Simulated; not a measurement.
# Ag2Si2Pt, PBE: a self-consistent calculation at fixed positions

Program: an electronic-structure code (development build), plane waves with its own PAW datasets. The cell is a known structure type with other elements put in, then strained and with its atoms displaced. It was generated, and needn't be a real material.

## Input

Lengths are in Å, energies in eV and positions fractional. Keys for the starting density, mixing and convergence are left out.

```yaml
crystal:
  lattice:
    - [-0.061791, 4.101085, 0.010898]
    - [4.150637, -0.061791, 0.039878]
    - [1.994092, 2.005892, -5.211489]
  atoms:
    - { symbol: Ag, position: [0.734118, 0.285366, 0.504585] }
    - { symbol: Ag, position: [0.239965, 0.738818, 0.500886] }
    - { symbol: Si, position: [0.365159, 0.344189, 0.234544] }
    - { symbol: Si, position: [0.625934, 0.615941, 0.78226] }
    - { symbol: Pt, position: [0.037035, 0.999741, 0.997983] }
kpoints:
  mp_grid: { grid: [5, 5, 4], shift: [0.5, 0.0, 0.5] }
magnetization:
  spin_polarized: false
scf:
  occupations: { method: fermi_dirac, width: 0.0125 }
  lower_state_search: "off"
hamiltonian:
  pseudopotentials: { kind: paw }
  xc: pbe
basis:
  ecutwfc: 420
```

## Result

- Free energy: -28973.3804 eV per cell, -5794.6761 eV per atom (its zero depends on the PAW datasets)
- Energy extrapolated to zero smearing: -28973.3799 eV per cell
- Valence electrons: 64
- k-points at the start of the run: 50
- Spin: not polarised

Electrons near each atom are the smooth valence density's integral over a sphere (radii in Å: Ag 1.40, Si 1.40, Pt 1.40). The spheres may overlap, only waves up to 11 Å⁻¹ are summed, and the values aren't ionic charges.

| Atom | Electrons |
|---|---|
| Ag 1 | 18.29 |
| Ag 2 | 18.30 |
| Si 3 | 3.41 |
| Si 4 | 3.38 |
| Pt 5 | 16.64 |

Long-wave Fourier components of the smooth valence density, as its integral over the cell times exp(-iG·r), in electrons:

| h k l | d, Å | Re | Im |
|---|---|---|---|
| 0 0 1 | 5.236 | -16.8 | 0.70 |
| 0 1 0 | 3.883 | 6.54 | 0.04 |
| 0 1 1 | 3.832 | 14.7 | -0.47 |
| 1 0 0 | 3.825 | 9.76 | -3.15 |
| 1 0 1 | 3.810 | 10.0 | -2.77 |
| 1 -1 0 | 2.961 | -11.9 | -6.59 |
| 1 1 1 | 2.873 | -12.2 | -1.82 |
| 0 1 -1 | 2.697 | 13.7 | -0.14 |
| 1 0 -1 | 2.665 | 10.8 | -2.23 |
| 1 0 2 | 2.650 | 10.0 | -2.02 |
| 0 1 2 | 2.646 | 6.21 | 0.71 |
| 0 0 2 | 2.618 | 30.9 | -0.42 |
| 1 -1 1 | 2.588 | 31.0 | 1.03 |
| 1 -1 -1 | 2.567 | 30.5 | 1.55 |

This state isn't known to be the ground state.
